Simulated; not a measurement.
# F6NaBiCs2, PBE: a self-consistent calculation at fixed positions

Program: an electronic-structure code (development build), plane waves with its own PAW datasets. The cell is strained, with displaced atoms. It was generated, and needn't be a real material.

## Input

Lengths are in Å, energies in eV and positions fractional. Keys for the starting density, mixing and convergence are left out.

```yaml
crystal:
  lattice:
    - [0.008874, 4.520795, 4.471729]
    - [4.517725, -0.000582, 4.481185]
    - [4.491608, 4.504134, 0.025535]
  atoms:
    - { symbol: F, position: [0.760242, 0.246518, 0.250391] }
    - { symbol: F, position: [0.25434, 0.753117, 0.225346] }
    - { symbol: F, position: [0.225335, 0.774991, 0.755657] }
    - { symbol: F, position: [0.75359, 0.237679, 0.776107] }
    - { symbol: F, position: [0.224118, 0.243589, 0.746019] }
    - { symbol: F, position: [0.766997, 0.769678, 0.225421] }
    - { symbol: Na, position: [0.502915, 0.497118, 0.518817] }
    - { symbol: Bi, position: [0.994795, 0.999753, 0.01002] }
    - { symbol: Cs, position: [0.280965, 0.247871, 0.227983] }
    - { symbol: Cs, position: [0.757439, 0.74358, 0.745707] }
kpoints:
  mp_grid: { grid: [4, 4, 4], shift: [0.0, 0.5, 0.0] }
magnetization:
  spin_polarized: false
scf:
  occupations: { method: gaussian, width: 0.0944 }
  lower_state_search: "off"
hamiltonian:
  pseudopotentials: { kind: paw }
  xc: pbe
basis:
  ecutwfc: 420
```

## Result

- Free energy: -30083.3841 eV per cell, -3008.3384 eV per atom (its zero depends on the PAW datasets)
- Energy extrapolated to zero smearing: -30083.3841 eV per cell
- Valence electrons: 84
- k-points at the start of the run: 32
- Spin: not polarised

Electrons near each atom are the smooth valence density's integral over a sphere (radii in Å: F 0.96, Na 1.40, Bi 1.40, Cs 1.40). The spheres may overlap, only waves up to 11 Å⁻¹ are summed, and the values aren't ionic charges.

| Atom | Electrons |
|---|---|
| F 1 | 6.71 |
| F 2 | 6.72 |
| F 3 | 6.72 |
| F 4 | 6.73 |
| F 5 | 6.73 |
| F 6 | 6.76 |
| Na 7 | 8.34 |
| Bi 8 | 13.04 |
| Cs 9 | 6.71 |
| Cs 10 | 6.71 |

Long-wave Fourier components of the smooth valence density, as its integral over the cell times exp(-iG·r), in electrons:

| h k l | d, Å | Re | Im |
|---|---|---|---|
| 0 1 0 | 5.201 | 6.38 | -0.27 |
| 1 1 1 | 5.200 | 7.44 | 0.69 |
| 1 0 0 | 5.186 | 5.93 | 0.72 |
| 0 0 1 | 5.161 | 7.46 | 0.30 |
| 1 0 1 | 4.513 | 20.4 | 1.26 |
| 0 1 1 | 4.500 | 20.5 | -0.54 |
| 1 1 0 | 4.464 | 20.8 | 1.27 |
| 1 -1 0 | 3.193 | 10.7 | -0.83 |
| 1 2 1 | 3.182 | 10.8 | 0.36 |
| 1 1 2 | 3.180 | 10.4 | 0.73 |
| 2 1 1 | 3.179 | 10.8 | -2.59 |
| 0 1 -1 | 3.168 | 10.7 | 1.64 |
| 1 0 -1 | 3.157 | 10.3 | -0.12 |
| 2 0 1 | 2.721 | 3.81 | 1.47 |

This state isn't known to be the ground state.
